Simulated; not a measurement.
# ErS, PBEsol +U with spin-orbit coupling: a self-consistent calculation at fixed positions

Program: an electronic-structure code (development build), plane waves with its own PAW datasets. The cell is a known structure type with other elements put in, at an estimated volume. It was generated, and needn't be a real material.

## Input

Lengths are in Å, energies in eV and positions fractional. Keys for the starting density, mixing and convergence are left out.

```yaml
crystal:
  lattice:
    - [0.0, 2.690264, 2.690264]
    - [2.690264, 0.0, 2.690264]
    - [2.690264, 2.690264, 0.0]
  atoms:
    - { symbol: Er, position: [0.5, 0.5, 0.5], spin: 3, spin_axis: [0.0, 0.70711, 0.70711] }
    - { symbol: S, position: [0.0, 0.0, 0.0] }
kpoints:
  mp_grid: { grid: [6, 6, 6], shift: [0.0, 0.0, 0.0] }
magnetization:
  noncollinear: true
  spin_orbit: true
scf:
  occupations: { method: fermi_dirac, width: 0.0109 }
hamiltonian:
  pseudopotentials: { kind: paw_fr }
  xc: pbesol
  hubbard:
    projectors: all-electron-ortho-atomic
    sites: [{ species: Er, l: f, u_eff: 4.65 }]
basis:
  ecutwfc: 420
```

## Result

- Free energy: -12875.8948 eV per cell, -6437.9474 eV per atom (its zero depends on the PAW datasets)
- Energy extrapolated to zero smearing: -12875.8941 eV per cell
- Valence electrons: 28
- k-points at the start of the run: 46
- Spin: spinor wavefunctions
- Total spin moment of the cell: about (0.0, 1.4, 1.4) μB

Electrons near each atom are the smooth valence density's integral over a sphere (radii in Å: Er 1.40, S 1.32). The spheres may overlap, only waves up to 11 Å⁻¹ are summed, and the values aren't ionic charges. The spin moments are the program's own, under a smooth weight round each atom that overlaps its neighbours', so an atom can show some of a neighbour's spin and they needn't add up to the total.

| Atom | Electrons | Spin moment (x, y, z), μB |
|---|---|---|
| Er 1 | 20.18 | 0.00, 1.36, 1.36 |
| S 2 | 5.56 | 0.00, 0.00, 0.00 |

Eigenvalues of the Hubbard occupation matrices (spin and orbital together):

- Er 1 4f: 0.00 0.00 0.68 0.99 0.99 0.99 0.99 0.99 1.00 1.00 1.00 1.00 1.00 1.00

Long-wave Fourier components of the smooth valence density, as its integral over the cell times exp(-iG·r), in electrons:

| h k l | d, Å | Re | Im |
|---|---|---|---|
| 0 0 1 | 3.106 | -12.1 | 0.00 |
| 0 1 0 | 3.106 | -12.1 | 0.00 |
| 1 0 0 | 3.106 | -12.1 | 0.00 |
| 1 1 1 | 3.106 | -12.1 | 0.00 |
| 0 1 1 | 2.690 | 15.7 | 0.00 |
| 1 0 1 | 2.690 | 15.7 | 0.00 |
| 1 1 0 | 2.690 | 15.7 | 0.00 |
| 0 1 -1 | 1.902 | 10.2 | 0.00 |
| 1 0 -1 | 1.902 | 10.3 | 0.00 |
| 1 1 2 | 1.902 | 10.3 | 0.00 |
| 1 -1 0 | 1.902 | 10.3 | 0.00 |
| 1 2 1 | 1.902 | 10.3 | 0.00 |
| 2 1 1 | 1.902 | 10.3 | 0.00 |
| 0 1 2 | 1.622 | -7.59 | 0.00 |

A later search on this cell and these settings reached a state 2.3 meV per atom lower, so the state above isn't the ground state. An open f shell has many self-consistent states, and a run often ends in a higher one.
